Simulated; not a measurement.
# K4As4Pd2, r2SCAN: a self-consistent calculation at fixed positions

Program: an electronic-structure code (development build), plane waves with its own PAW datasets. The cell is a known structure type with other elements put in, then strained and with its atoms displaced. It was generated, and needn't be a real material.

## Input

Lengths are in Å, energies in eV and positions fractional. Keys for the starting density, mixing and convergence are left out.

```yaml
crystal:
  lattice:
    - [6.540946, 4.5e-05, 0.000141]
    - [3.270426, -6.864498, 0.000191]
    - [-0.000122, 0.0001, -5.688115]
  atoms:
    - { symbol: K, position: [0.379055, 0.19677, 0.778348] }
    - { symbol: K, position: [0.583668, 0.795656, 0.257775] }
    - { symbol: K, position: [0.770513, 0.410291, 0.750276] }
    - { symbol: K, position: [0.192878, 0.58797, 0.228247] }
    - { symbol: As, position: [0.263202, 0.803818, 0.760534] }
    - { symbol: As, position: [0.690501, 0.180539, 0.219951] }
    - { symbol: As, position: [0.073722, 0.199222, 0.232766] }
    - { symbol: As, position: [0.926074, 0.806721, 0.760048] }
    - { symbol: Pd, position: [0.975903, 0.014343, 0.987039] }
    - { symbol: Pd, position: [0.987549, 0.030891, 0.506493] }
kpoints:
  mp_grid: { grid: [3, 3, 3], shift: [0.0, 0.5, 0.0] }
magnetization:
  spin_polarized: false
scf:
  occupations: { method: methfessel_paxton, width: 0.0224 }
  lower_state_search: "off"
hamiltonian:
  pseudopotentials: { kind: paw }
  xc: r2scan
basis:
  ecutwfc: 500
```

## Result

- Free energy: -39602.8282 eV per cell, -3960.2828 eV per atom (its zero depends on the PAW datasets)
- Energy extrapolated to zero smearing: -39602.8282 eV per cell
- Valence electrons: 132
- k-points at the start of the run: 14
- Spin: not polarised

Electrons near each atom are the smooth valence density's integral over a sphere (radii in Å: K 1.40, As 1.40, Pd 1.40). The spheres may overlap, only waves up to 11 Å⁻¹ are summed, and the values aren't ionic charges.

| Atom | Electrons |
|---|---|
| K 1 | 7.85 |
| K 2 | 7.83 |
| K 3 | 7.89 |
| K 4 | 7.88 |
| As 5 | 14.62 |
| As 6 | 14.44 |
| As 7 | 14.50 |
| As 8 | 14.71 |
| Pd 9 | 18.26 |
| Pd 10 | 17.84 |

Long-wave Fourier components of the smooth valence density, as the integral over the cell of the density times exp(-iG·r), in electrons:

| h k l | d, Å | Re | Im |
|---|---|---|---|
| 0 1 0 | 6.864 | 43.7 | -4.35 |
| 1 0 0 | 5.905 | 41.5 | 1.84 |
| 1 1 0 | 5.905 | 42.5 | 2.24 |
| 0 0 1 | 5.688 | 7.54 | 2.11 |
| 0 1 -1 | 4.380 | 27.7 | -2.75 |
| 0 1 1 | 4.380 | -24.6 | 0.15 |
| 1 1 -1 | 4.097 | 6.85 | -0.63 |
| 1 0 -1 | 4.097 | -6.63 | -4.25 |
| 1 0 1 | 4.097 | 7.67 | 4.97 |
| 1 1 1 | 4.096 | -4.00 | 10.3 |
| 1 -1 0 | 3.750 | 15.3 | 4.38 |
| 1 2 0 | 3.750 | 17.1 | 0.44 |
| 0 2 0 | 3.432 | -12.4 | -8.42 |
| 2 1 0 | 3.271 | 18.3 | 2.26 |

This state isn't known to be the ground state.
